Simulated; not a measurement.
# W2Au2O8, revPBE: a self-consistent calculation at fixed positions

Program: an electronic-structure code (development build), plane waves with its own PAW datasets. The cell is a known structure type with other elements put in, at an estimated volume. It was generated, and needn't be a real material.

## Input

Lengths are in Å, energies in eV and positions fractional. Keys for the starting density, mixing and convergence are left out.

```yaml
crystal:
  lattice:
    - [4.810211, 0.0, 0.0]
    - [0.746799, 5.91987, 0.0]
    - [-0.21505, -0.128225, 4.983748]
  atoms:
    - { symbol: W, position: [0.02117, 0.17347, 0.25421] }
    - { symbol: W, position: [0.97883, 0.82653, 0.74579] }
    - { symbol: Au, position: [0.4953, 0.6601, 0.2453] }
    - { symbol: Au, position: [0.5047, 0.3399, 0.7547] }
    - { symbol: O, position: [0.249, 0.3519, 0.4239] }
    - { symbol: O, position: [0.751, 0.6481, 0.5761] }
    - { symbol: O, position: [0.2162, 0.8811, 0.4276] }
    - { symbol: O, position: [0.7838, 0.1189, 0.5724] }
    - { symbol: O, position: [0.7362, 0.3801, 0.097] }
    - { symbol: O, position: [0.2638, 0.6199, 0.903] }
    - { symbol: O, position: [0.779, 0.9073, 0.0502] }
    - { symbol: O, position: [0.221, 0.0927, 0.9498] }
kpoints:
  mp_grid: { grid: [4, 3, 4], shift: [0.0, 0.0, 0.0] }
magnetization:
  spin_polarized: false
scf:
  occupations: { method: fermi_dirac }
  lower_state_search: "off"
hamiltonian:
  pseudopotentials: { kind: paw }
  xc: revpbe
basis:
  ecutwfc: 420
```

## Result

- Free energy: -51649.9637 eV per cell, -4304.1636 eV per atom (its zero depends on the PAW datasets)
- Energy extrapolated to zero smearing: -51649.9029 eV per cell
- Valence electrons: 114
- k-points at the start of the run: 26
- Spin: not polarised

Electrons near each atom are the smooth valence density's integral over a sphere (radii in Å: W 1.40, Au 1.40, O 0.95). The spheres may overlap, only waves up to 11 Å⁻¹ are summed, and the values aren't ionic charges.

| Atom | Electrons |
|---|---|
| W 1 | 13.37 |
| W 2 | 13.37 |
| Au 3 | 18.21 |
| Au 4 | 18.21 |
| O 5 | 5.80 |
| O 6 | 5.80 |
| O 7 | 5.78 |
| O 8 | 5.78 |
| O 9 | 5.81 |
| O 10 | 5.81 |
| O 11 | 5.73 |
| O 12 | 5.73 |

Long-wave Fourier components of the smooth valence density, as its integral over the cell times exp(-iG·r), in electrons:

| h k l | d, Å | Re | Im |
|---|---|---|---|
| 0 1 0 | 5.918 | -4.32 | 0.00 |
| 0 0 1 | 4.984 | 0.22 | 0.00 |
| 1 0 0 | 4.769 | -6.93 | 0.00 |
| 1 1 0 | 3.961 | 25.6 | 0.00 |
| 0 1 -1 | 3.861 | -4.52 | 0.00 |
| 0 1 1 | 3.765 | 4.73 | 0.00 |
| 1 0 -1 | 3.516 | 1.08 | 0.00 |
| 1 -1 0 | 3.507 | 26.4 | 0.00 |
| 1 0 1 | 3.379 | -5.13 | 0.00 |
| 1 1 -1 | 3.179 | 37.2 | 0.00 |
| 1 1 1 | 3.028 | -31.4 | 0.00 |
| 0 2 0 | 2.959 | -15.7 | 0.00 |
| 1 -1 -1 | 2.887 | -28.4 | 0.00 |
| 1 -1 1 | 2.849 | 26.7 | 0.00 |

This state isn't known to be the ground state.
